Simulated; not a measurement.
# Sr2Pb4P4, BLYP with spin-orbit coupling: a self-consistent calculation at fixed positions

Program: an electronic-structure code (development build), plane waves with its own PAW datasets. The cell is a known structure type with other elements put in, then strained and with its atoms displaced. It was generated, and needn't be a real material.

## Input

Lengths are in Å, energies in eV and positions fractional. Keys for the starting density, mixing and convergence are left out.

```yaml
crystal:
  lattice:
    - [2.100262, 3.551463, -0.061687]
    - [-2.147664, 3.57883, -0.0305]
    - [-0.135669, -0.231536, 17.639068]
  atoms:
    - { symbol: Sr, position: [0.948448, 0.028252, 0.498221] }
    - { symbol: Sr, position: [0.947495, 0.076186, 0.005295] }
    - { symbol: Pb, position: [0.687683, 0.593904, 0.323416] }
    - { symbol: Pb, position: [0.297292, 0.342201, 0.830997] }
    - { symbol: Pb, position: [0.672883, 0.651009, 0.180622] }
    - { symbol: Pb, position: [0.308459, 0.314066, 0.67103] }
    - { symbol: P, position: [0.37023, 0.314843, 0.392841] }
    - { symbol: P, position: [0.610061, 0.687231, 0.889863] }
    - { symbol: P, position: [0.306642, 0.357129, 0.11207] }
    - { symbol: P, position: [0.640182, 0.719127, 0.608474] }
kpoints:
  mp_grid: { grid: [5, 5, 1], shift: [0.0, 0.0, 0.0] }
magnetization:
  noncollinear: true
  spin_orbit: true
scf:
  occupations: { method: fermi_dirac }
hamiltonian:
  pseudopotentials: { kind: paw_fr }
  xc: blyp
basis:
  ecutwfc: 420
```

## Result

- Free energy: -58049.0393 eV per cell, -5804.9039 eV per atom (its zero depends on the PAW datasets)
- Energy extrapolated to zero smearing: -58048.9440 eV per cell
- Valence electrons: 96
- k-points at the start of the run: 13
- Spin: spinor wavefunctions, with every site's spin moment under 0.01 μB

Electrons near each atom are the smooth valence density's integral over a sphere (radii in Å: Sr 1.40, Pb 1.40, P 1.39). The spheres may overlap, only waves up to 11 Å⁻¹ are summed, and the values aren't ionic charges.

| Atom | Electrons |
|---|---|
| Sr 1 | 8.12 |
| Sr 2 | 8.09 |
| Pb 3 | 12.32 |
| Pb 4 | 12.24 |
| Pb 5 | 12.30 |
| Pb 6 | 12.24 |
| P 7 | 4.59 |
| P 8 | 4.59 |
| P 9 | 4.56 |
| P 10 | 4.60 |

Long-wave Fourier components of the smooth valence density, as its integral over the cell times exp(-iG·r), in electrons:

| h k l | d, Å | Re | Im |
|---|---|---|---|
| 0 0 1 | 17.633 | -0.30 | -1.11 |
| 0 0 2 | 8.816 | -8.48 | 0.14 |
| 0 0 3 | 5.878 | -0.30 | 2.65 |
| 0 0 4 | 4.408 | -11.9 | 0.10 |
| 0 1 0 | 3.670 | -14.8 | -6.51 |
| 1 0 0 | 3.627 | -9.14 | 2.23 |
| 0 1 -1 | 3.594 | -19.6 | -4.72 |
| 0 1 1 | 3.593 | 17.6 | 4.09 |
| 1 0 -1 | 3.572 | -23.6 | -2.05 |
| 1 1 0 | 3.564 | -11.4 | -3.47 |
| 1 0 1 | 3.535 | 24.4 | -0.28 |
| 0 0 5 | 3.527 | 0.32 | -4.37 |
| 1 1 -1 | 3.511 | 20.1 | 4.21 |
| 1 1 1 | 3.476 | -20.4 | -6.70 |

This state isn't known to be the ground state.
